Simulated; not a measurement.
# Pd2YbSi2, r2SCAN: a self-consistent calculation at fixed positions

Program: an electronic-structure code (development build), plane waves with its own PAW datasets. The cell is a known structure type with other elements put in, then strained and with its atoms displaced. It was generated, and needn't be a real material.

## Input

Lengths are in Å, energies in eV and positions fractional. Keys for the starting density, mixing and convergence are left out.

```yaml
crystal:
  lattice:
    - [0.000827, 4.132203, 0.000519]
    - [4.133271, 0.000827, 0.000379]
    - [2.066605, 2.065907, -4.853574]
  atoms:
    - { symbol: Pd, position: [0.841714, 0.293207, 0.487701] }
    - { symbol: Pd, position: [0.244369, 0.759898, 0.515476] }
    - { symbol: Yb, position: [0.019466, 0.999228, 0.971233] }
    - { symbol: Si, position: [0.381174, 0.346796, 0.254696] }
    - { symbol: Si, position: [0.599657, 0.605451, 0.786753] }
kpoints:
  mp_grid: { grid: [5, 5, 4], shift: [0.5, 0.5, 0.5] }
magnetization:
  spin_polarized: false
scf:
  occupations: { method: cold, width: 0.0918 }
  lower_state_search: standard
hamiltonian:
  pseudopotentials: { kind: paw }
  xc: r2scan
basis:
  ecutwfc: 500
```

## Result

- Free energy: -29058.8072 eV per cell, -5811.7614 eV per atom (its zero depends on the PAW datasets)
- Energy extrapolated to zero smearing: -29058.8346 eV per cell
- Valence electrons: 68
- k-points at the start of the run: 50
- Spin: not polarised

Electrons near each atom are the smooth valence density's integral over a sphere (radii in Å: Pd 1.40, Yb 1.40, Si 1.40). The spheres may overlap, only waves up to 11 Å⁻¹ are summed, and the values aren't ionic charges.

| Atom | Electrons |
|---|---|
| Pd 1 | 17.75 |
| Pd 2 | 17.70 |
| Yb 3 | 22.06 |
| Si 4 | 4.16 |
| Si 5 | 3.74 |

Long-wave Fourier components of the smooth valence density, as its integral over the cell times exp(-iG·r), in electrons:

| h k l | d, Å | Re | Im |
|---|---|---|---|
| 0 0 1 | 4.854 | -9.61 | 3.88 |
| 0 1 0 | 3.803 | 13.2 | 0.20 |
| 0 1 1 | 3.803 | 15.8 | 3.30 |
| 1 0 0 | 3.803 | 23.5 | -4.65 |
| 1 0 1 | 3.802 | 10.2 | 2.92 |
| 1 1 1 | 2.923 | -1.37 | 10.7 |
| 1 -1 0 | 2.922 | -4.26 | 0.11 |
| 0 1 -1 | 2.548 | 19.0 | -2.97 |
| 1 0 -1 | 2.548 | 7.19 | -2.28 |
| 0 1 2 | 2.548 | 15.7 | 4.96 |
| 1 0 2 | 2.547 | 17.5 | 2.63 |
| 1 1 0 | 2.504 | 30.9 | -9.41 |
| 1 1 2 | 2.504 | 31.5 | -5.03 |
| 1 -1 -1 | 2.503 | 32.9 | -6.19 |

This state isn't known to be the ground state.
